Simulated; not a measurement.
# In2YbMg2, r2SCAN: a self-consistent calculation at fixed positions

Program: an electronic-structure code (development build), plane waves with its own PAW datasets. The cell is a known structure type with other elements put in, then strained and with its atoms displaced. It was generated, and needn't be a real material.

## Input

Lengths are in Å, energies in eV and positions fractional. Keys for the starting density, mixing and convergence are left out.

```yaml
crystal:
  lattice:
    - [4.650885, -0.022192, 0.118109]
    - [-2.344661, 3.979368, -0.186333]
    - [0.191514, -0.23831, 7.18893]
  atoms:
    - { symbol: In, position: [0.660981, 0.331551, 0.239949] }
    - { symbol: In, position: [0.329, 0.653473, 0.743847] }
    - { symbol: Yb, position: [0.984001, 0.992139, 0.010926] }
    - { symbol: Mg, position: [0.6786, 0.344987, 0.629145] }
    - { symbol: Mg, position: [0.321915, 0.654619, 0.365285] }
kpoints:
  mp_grid: { grid: [5, 5, 3], shift: [0.5, 0.0, 0.5] }
magnetization:
  spin_polarized: false
scf:
  occupations: { method: fermi_dirac }
  lower_state_search: "off"
hamiltonian:
  pseudopotentials: { kind: paw }
  xc: r2scan
basis:
  ecutwfc: 500
```

## Result

- Free energy: -28882.5566 eV per cell, -5776.5113 eV per atom (its zero depends on the PAW datasets)
- Energy extrapolated to zero smearing: -28882.4655 eV per cell
- Valence electrons: 70
- k-points at the start of the run: 38
- Spin: not polarised

Electrons near each atom are the smooth valence density's integral over a sphere (radii in Å: In 1.40, Yb 1.40, Mg 1.40). The spheres may overlap, only waves up to 11 Å⁻¹ are summed, and the values aren't ionic charges.

| Atom | Electrons |
|---|---|
| In 1 | 11.65 |
| In 2 | 11.62 |
| Yb 3 | 21.96 |
| Mg 4 | 8.97 |
| Mg 5 | 8.99 |

Long-wave Fourier components of the smooth valence density, as its integral over the cell times exp(-iG·r), in electrons:

| h k l | d, Å | Re | Im |
|---|---|---|---|
| 0 0 1 | 7.170 | 9.85 | -1.73 |
| 1 -1 0 | 4.020 | 2.23 | 1.13 |
| 1 0 0 | 3.996 | 2.45 | 1.62 |
| 0 1 0 | 3.962 | -0.02 | 0.45 |
| 1 -1 1 | 3.629 | 17.4 | -0.65 |
| 0 0 2 | 3.585 | -0.81 | -4.31 |
| 0 1 -1 | 3.567 | 28.9 | 2.11 |
| 1 0 1 | 3.508 | 26.8 | 1.71 |
| 1 0 -1 | 3.473 | 17.0 | 3.00 |
| 1 -1 -1 | 3.396 | 27.5 | 1.20 |
| 0 1 1 | 3.376 | 18.0 | -1.47 |
| 1 -1 2 | 2.785 | 10.7 | -1.18 |
| 0 1 -2 | 2.748 | 34.8 | 2.07 |
| 1 0 2 | 2.684 | 34.9 | 0.77 |

This state isn't known to be the ground state.
